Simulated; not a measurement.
# F6K2Os, a composed functional: a self-consistent calculation at fixed positions

Program: an electronic-structure code (development build), plane waves with its own PAW datasets. The cell is a known structure type with other elements put in, then strained and with its atoms displaced. It was generated, and needn't be a real material.

## Input

Lengths are in Å, energies in eV and positions fractional. Keys for the starting density, mixing and convergence are left out.

```yaml
crystal:
  lattice:
    - [5.850454, 0.070232, 0.110294]
    - [-2.864405, 5.152476, -0.058006]
    - [0.088607, -0.002652, 4.731958]
  atoms:
    - { symbol: F, position: [0.174945, 0.830263, 0.220617] }
    - { symbol: F, position: [0.147271, 0.3071, 0.24156] }
    - { symbol: F, position: [0.651493, 0.811892, 0.220482] }
    - { symbol: F, position: [0.849363, 0.186165, 0.76471] }
    - { symbol: F, position: [0.314777, 0.164209, 0.795961] }
    - { symbol: F, position: [0.84825, 0.677845, 0.759825] }
    - { symbol: K, position: [0.324557, 0.642357, 0.702272] }
    - { symbol: K, position: [0.653082, 0.337031, 0.30842] }
    - { symbol: Os, position: [0.016178, 0.985535, 0.00608] }
kpoints:
  mp_grid: { grid: [4, 4, 4], shift: [0.5, 0.5, 0.5] }
magnetization:
  spin_polarized: false
scf:
  occupations: { method: fermi_dirac, width: 0.0163 }
  lower_state_search: "off"
hamiltonian:
  pseudopotentials: { kind: paw }
  xc: { exchange: { rpw86: 0.23, pbe: 0.77 }, correlation: pbe }
basis:
  ecutwfc: 420
```

## Result

- Free energy: -19347.8234 eV per cell, -2149.7582 eV per atom (its zero depends on the PAW datasets)
- Energy extrapolated to zero smearing: -19347.8091 eV per cell
- Valence electrons: 76
- k-points at the start of the run: 32
- Spin: not polarised

Electrons near each atom are the smooth valence density's integral over a sphere (radii in Å: F 0.96, K 1.40, Os 1.40). The spheres may overlap, only waves up to 11 Å⁻¹ are summed, and the values aren't ionic charges.

| Atom | Electrons |
|---|---|
| F 1 | 6.72 |
| F 2 | 6.69 |
| F 3 | 6.66 |
| F 4 | 6.64 |
| F 5 | 6.78 |
| F 6 | 6.69 |
| K 7 | 7.81 |
| K 8 | 7.80 |
| Os 9 | 15.19 |

Long-wave Fourier components of the smooth valence density, as its integral over the cell times exp(-iG·r), in electrons:

| h k l | d, Å | Re | Im |
|---|---|---|---|
| 0 1 0 | 5.186 | 10.9 | 0.51 |
| 1 0 0 | 5.146 | 13.5 | -2.74 |
| 1 -1 0 | 5.042 | 13.4 | -2.08 |
| 0 0 1 | 4.729 | 13.2 | -0.40 |
| 1 0 1 | 3.539 | 11.7 | -0.28 |
| 1 -1 1 | 3.508 | 12.2 | -3.02 |
| 0 1 -1 | 3.498 | 12.8 | 2.75 |
| 0 1 1 | 3.492 | 14.9 | 0.06 |
| 1 0 -1 | 3.428 | 12.1 | -4.34 |
| 1 -1 -1 | 3.393 | 12.2 | -1.99 |
| 1 1 0 | 3.008 | 8.32 | -2.77 |
| 1 -2 0 | 2.946 | 7.33 | -2.95 |
| 2 -1 0 | 2.923 | 7.38 | -2.39 |
| 0 2 0 | 2.593 | -14.4 | 0.09 |

This state isn't known to be the ground state.
